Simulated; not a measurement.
# LuCl, r2SCAN with spin-orbit coupling: a self-consistent calculation at fixed positions

Program: an electronic-structure code (development build), plane waves with its own PAW datasets. The cell is a known structure type with other elements put in, then strained and with its atoms displaced. It was generated, and needn't be a real material.

## Input

Lengths are in Å, energies in eV and positions fractional. Keys for the starting density, mixing and convergence are left out.

```yaml
crystal:
  lattice:
    - [0.025035, 2.925676, 2.994236]
    - [2.871528, 0.053288, 2.965983]
    - [2.887712, 2.913606, 0.037105]
  atoms:
    - { symbol: Lu, position: [0.981096, 0.963041, 0.038339] }
    - { symbol: Cl, position: [0.51418, 0.52338, 0.449687] }
kpoints:
  mp_grid: { grid: [5, 5, 5], shift: [0.5, 0.5, 0.0] }
magnetization:
  noncollinear: true
  spin_orbit: true
scf:
  occupations: { method: fermi_dirac }
hamiltonian:
  pseudopotentials: { kind: paw_fr }
  xc: r2scan
basis:
  ecutwfc: 500
```

## Result

- Free energy: -15803.4800 eV per cell, -7901.7400 eV per atom (its zero depends on the PAW datasets)
- Energy extrapolated to zero smearing: -15803.4465 eV per cell
- Valence electrons: 32
- k-points at the start of the run: 63
- Spin: spinor wavefunctions, with every site's spin moment under 0.01 μB

Electrons near each atom are the smooth valence density's integral over a sphere (radii in Å: Lu 1.40, Cl 1.28). The spheres may overlap, only waves up to 11 Å⁻¹ are summed, and the values aren't ionic charges.

| Atom | Electrons |
|---|---|
| Lu 1 | 22.78 |
| Cl 2 | 6.29 |

Long-wave Fourier components of the smooth valence density, as its integral over the cell times exp(-iG·r), in electrons:

| h k l | d, Å | Re | Im |
|---|---|---|---|
| 1 1 1 | 3.400 | 14.2 | 1.69 |
| 1 0 0 | 3.361 | 14.1 | 2.54 |
| 0 0 1 | 3.344 | 13.9 | -5.63 |
| 0 1 0 | 3.318 | 13.7 | 4.78 |
| 1 1 0 | 2.961 | 19.2 | 5.09 |
| 1 0 1 | 2.892 | 19.8 | -1.32 |
| 0 1 1 | 2.867 | 19.8 | 0.39 |
| 2 1 1 | 2.092 | 14.5 | 2.97 |
| 1 2 1 | 2.062 | 13.8 | 4.25 |
| 1 0 -1 | 2.057 | 13.6 | 3.93 |
| 1 1 2 | 2.051 | 14.3 | -1.08 |
| 0 1 -1 | 2.046 | 12.9 | 5.18 |
| 1 -1 0 | 2.022 | 14.1 | -1.36 |
| 2 2 1 | 1.791 | 9.13 | 5.02 |

This state isn't known to be the ground state.
